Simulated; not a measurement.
# Sr2Cl2O8, a composed functional: a self-consistent calculation at fixed positions

Program: an electronic-structure code (development build), plane waves with its own PAW datasets. The cell is a known structure type with other elements put in, at an estimated volume. It was generated, and needn't be a real material.

## Input

Lengths are in Å, energies in eV and positions fractional. Keys for the starting density, mixing and convergence are left out.

```yaml
crystal:
  lattice:
    - [0.0, 5.636015, 0.0]
    - [5.636015, 0.0, 0.0]
    - [2.818008, 2.818008, -6.285134]
  atoms:
    - { symbol: Sr, position: [0.875, 0.625, 0.75] }
    - { symbol: Sr, position: [0.125, 0.375, 0.25] }
    - { symbol: Cl, position: [0.375, 0.125, 0.75] }
    - { symbol: Cl, position: [0.625, 0.875, 0.25] }
    - { symbol: O, position: [0.1579, 0.2806, 0.9134] }
    - { symbol: O, position: [0.7806, 0.9287, 0.4134] }
    - { symbol: O, position: [0.4287, 0.806, 0.9134] }
    - { symbol: O, position: [0.306, 0.6579, 0.4134] }
    - { symbol: O, position: [0.8421, 0.7194, 0.0866] }
    - { symbol: O, position: [0.2194, 0.0713, 0.5866] }
    - { symbol: O, position: [0.5713, 0.194, 0.0866] }
    - { symbol: O, position: [0.694, 0.3421, 0.5866] }
kpoints:
  mp_grid: { grid: [4, 4, 3], shift: [0.0, 0.0, 0.5] }
magnetization:
  spin_polarized: false
scf:
  occupations: { method: fermi_dirac }
  lower_state_search: "off"
hamiltonian:
  pseudopotentials: { kind: paw }
  xc: { exchange: r2scan, correlation: pbesol }
basis:
  ecutwfc: 500
```

## Result

- Free energy: -13837.5674 eV per cell, -1153.1306 eV per atom (its zero depends on the PAW datasets)
- Energy extrapolated to zero smearing: -13837.4622 eV per cell
- Valence electrons: 82
- k-points at the start of the run: 26
- Spin: not polarised

Electrons near each atom are the smooth valence density's integral over a sphere (radii in Å: Sr 1.40, Cl 1.28, O 0.95). The spheres may overlap, only waves up to 11 Å⁻¹ are summed, and the values aren't ionic charges.

| Atom | Electrons |
|---|---|
| Sr 1 | 7.93 |
| Sr 2 | 7.93 |
| Cl 3 | 6.36 |
| Cl 4 | 6.36 |
| O 5 | 5.49 |
| O 6 | 5.49 |
| O 7 | 5.49 |
| O 8 | 5.49 |
| O 9 | 5.49 |
| O 10 | 5.49 |
| O 11 | 5.49 |
| O 12 | 5.49 |

Long-wave Fourier components of the smooth valence density, as its integral over the cell times exp(-iG·r), in electrons:

| h k l | d, Å | Re | Im |
|---|---|---|---|
| 0 1 0 | 5.143 | 2.74 | 0.00 |
| 0 1 1 | 5.143 | 2.74 | 0.00 |
| 1 0 0 | 5.143 | -2.74 | 0.00 |
| 1 0 1 | 5.143 | 2.74 | 0.00 |
| 1 1 0 | 3.366 | -18.4 | 0.00 |
| 1 1 2 | 3.366 | 18.4 | 0.00 |
| 1 -1 1 | 3.366 | 18.4 | 0.00 |
| 1 -1 -1 | 3.366 | -18.4 | 0.00 |
| 0 1 2 | 3.363 | -5.49 | 0.00 |
| 1 0 2 | 3.363 | 5.49 | 0.00 |
| 0 1 -1 | 3.363 | -5.50 | 0.00 |
| 1 0 -1 | 3.363 | -5.49 | 0.00 |
| 0 0 2 | 3.143 | 0.58 | 0.00 |
| 0 2 1 | 2.818 | -4.77 | 0.00 |

This state isn't known to be the ground state.
